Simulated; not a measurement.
# Ba4Mn2Cl2O4, r2SCAN: a self-consistent calculation at fixed positions

Program: an electronic-structure code (development build), plane waves with its own PAW datasets. The cell is a known structure type with other elements put in, at an estimated volume. It was generated, and needn't be a real material.

## Input

Lengths are in Å, energies in eV and positions fractional. Keys for the starting density, mixing and convergence are left out.

```yaml
crystal:
  lattice:
    - [2.14946464, 1.24099278, 9.60134243]
    - [-2.14946464, 3.72297934, 0.0]
    - [2.14946464, 6.2049659, -9.60134243]
  atoms:
    - { symbol: Ba, position: [0.01, 0.255, 0.245] }
    - { symbol: Ba, position: [0.51, 0.255, 0.745] }
    - { symbol: Ba, position: [0.49, 0.745, 0.255] }
    - { symbol: Ba, position: [0.99, 0.745, 0.755] }
    - { symbol: Mn, position: [0.0, 0.5, 0.5], spin: 4.5 }
    - { symbol: Mn, position: [0.5, 0.5, 0.0], spin: -4.5 }
    - { symbol: Cl, position: [0.0, 0.0, 0.0] }
    - { symbol: Cl, position: [0.5, 0.0, 0.5] }
    - { symbol: O, position: [0.374, 0.437, 0.063] }
    - { symbol: O, position: [0.874, 0.437, 0.563] }
    - { symbol: O, position: [0.126, 0.563, 0.437] }
    - { symbol: O, position: [0.626, 0.563, 0.937] }
kpoints:
  mp_grid: { grid: [3, 5, 3], shift: [0.0, 0.5, 0.0] }
magnetization:
  spin_polarized: true
scf:
  occupations: { method: fermi_dirac }
hamiltonian:
  pseudopotentials: { kind: paw }
  xc: r2scan
total_charge: 2
basis:
  ecutwfc: 500
```

## Result

- Free energy: -36139.9590 eV per cell, -3011.6633 eV per atom (its zero depends on the PAW datasets)
- Energy extrapolated to zero smearing: -36139.9541 eV per cell
- Valence electrons: 106
- k-points at the start of the run: 23
- Spin: collinear
- Total spin moment of the cell: about 0.0 μB

Electrons near each atom are the smooth valence density's integral over a sphere (radii in Å: Ba 1.40, Mn 1.40, Cl 1.28, O 0.95). The spheres may overlap, only waves up to 11 Å⁻¹ are summed, and the values aren't ionic charges. The spin moments are the program's own, from other spheres that don't overlap.

| Atom | Electrons | Spin moment, μB |
|---|---|---|
| Ba 1 | 7.33 | 0.00 |
| Ba 2 | 7.33 | 0.00 |
| Ba 3 | 7.33 | 0.00 |
| Ba 4 | 7.33 | 0.00 |
| Mn 5 | 14.72 | 3.41 |
| Mn 6 | 14.72 | -3.41 |
| Cl 7 | 6.19 | 0.01 |
| Cl 8 | 6.19 | -0.01 |
| O 9 | 5.70 | -0.06 |
| O 10 | 5.70 | 0.06 |
| O 11 | 5.70 | 0.06 |
| O 12 | 5.70 | -0.06 |

Long-wave Fourier components of the smooth valence density, as its integral over the cell times exp(-iG·r), in electrons:

| h k l | d, Å | Re | Im |
|---|---|---|---|
| 1 0 -1 | 9.601 | -20.5 | 0.00 |
| 2 0 -2 | 4.801 | -4.68 | 0.00 |
| 1 0 1 | 3.692 | -33.4 | 0.00 |
| 0 1 0 | 3.692 | -33.4 | 0.00 |
| 0 1 2 | 3.692 | -33.4 | 0.00 |
| 0 0 2 | 3.604 | 27.4 | 0.00 |
| 1 1 1 | 3.604 | 27.5 | 0.00 |
| 1 -1 -1 | 3.604 | 27.5 | 0.00 |
| 2 0 0 | 3.307 | 45.7 | 0.00 |
| 1 1 -1 | 3.307 | 45.7 | 0.00 |
| 1 -1 -3 | 3.307 | 45.7 | 0.00 |
| 3 0 -3 | 3.200 | 0.15 | 0.00 |
| 1 0 -3 | 3.127 | -8.32 | 0.00 |
| 2 1 0 | 3.127 | -8.33 | 0.00 |

This state isn't known to be the ground state.
